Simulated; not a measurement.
# YRh2Si2, PBE with spin-orbit coupling: a self-consistent calculation at fixed positions

Program: an electronic-structure code (development build), plane waves with its own PAW datasets. The cell is a known structure type with other elements put in, at an estimated volume. It was generated, and needn't be a real material.

## Input

Lengths are in Å, energies in eV and positions fractional. Keys for the starting density, mixing and convergence are left out.

```yaml
crystal:
  lattice:
    - [0.0, 4.098664, 0.0]
    - [4.098664, 0.0, 0.0]
    - [2.049332, 2.049332, -4.703102]
  atoms:
    - { symbol: "Y", position: [0.0, 0.0, 0.0] }
    - { symbol: Rh, position: [0.75, 0.25, 0.5], spin: 1, spin_axis: [0.37096, 0.37096, -0.85134] }
    - { symbol: Rh, position: [0.25, 0.75, 0.5], spin: 1, spin_axis: [0.37096, 0.37096, -0.85134] }
    - { symbol: Si, position: [0.375, 0.375, 0.25] }
    - { symbol: Si, position: [0.625, 0.625, 0.75] }
kpoints:
  mp_grid: { grid: [5, 5, 4], shift: [0.0, 0.0, 0.0] }
magnetization:
  noncollinear: true
  spin_orbit: true
scf:
  occupations: { method: gaussian, width: 0.0453 }
hamiltonian:
  pseudopotentials: { kind: paw_fr }
  xc: pbe
basis:
  ecutwfc: 420
```

## Result

- Free energy: -17935.7966 eV per cell, -3587.1593 eV per atom (its zero depends on the PAW datasets)
- Energy extrapolated to zero smearing: -17935.7940 eV per cell
- Valence electrons: 53
- k-points at the start of the run: 33
- Spin: spinor wavefunctions, with every site's spin moment under 0.01 μB

Electrons near each atom are the smooth valence density's integral over a sphere (radii in Å: Y 1.40, Rh 1.40, Si 1.40). The spheres may overlap, only waves up to 11 Å⁻¹ are summed, and the values aren't ionic charges.

| Atom | Electrons |
|---|---|
| Y 1 | 8.91 |
| Rh 2 | 16.67 |
| Rh 3 | 16.67 |
| Si 4 | 4.04 |
| Si 5 | 4.04 |

Long-wave Fourier components of the smooth valence density, as its integral over the cell times exp(-iG·r), in electrons:

| h k l | d, Å | Re | Im |
|---|---|---|---|
| 0 0 1 | 4.703 | -20.0 | 0.00 |
| 0 1 0 | 3.757 | 4.04 | 0.00 |
| 0 1 1 | 3.757 | 4.04 | 0.00 |
| 1 0 0 | 3.757 | 4.04 | 0.00 |
| 1 0 1 | 3.757 | 4.04 | 0.00 |
| 1 1 1 | 2.898 | -13.9 | 0.00 |
| 1 -1 0 | 2.898 | -13.9 | 0.00 |
| 0 1 2 | 2.490 | 4.85 | 0.00 |
| 0 1 -1 | 2.490 | 4.85 | 0.00 |
| 1 0 2 | 2.490 | 4.85 | 0.00 |
| 1 0 -1 | 2.490 | 4.85 | 0.00 |
| 1 1 0 | 2.467 | 21.7 | 0.00 |
| 1 1 2 | 2.467 | 21.7 | 0.00 |
| 1 -1 1 | 2.467 | 21.7 | 0.00 |

This state isn't known to be the ground state.
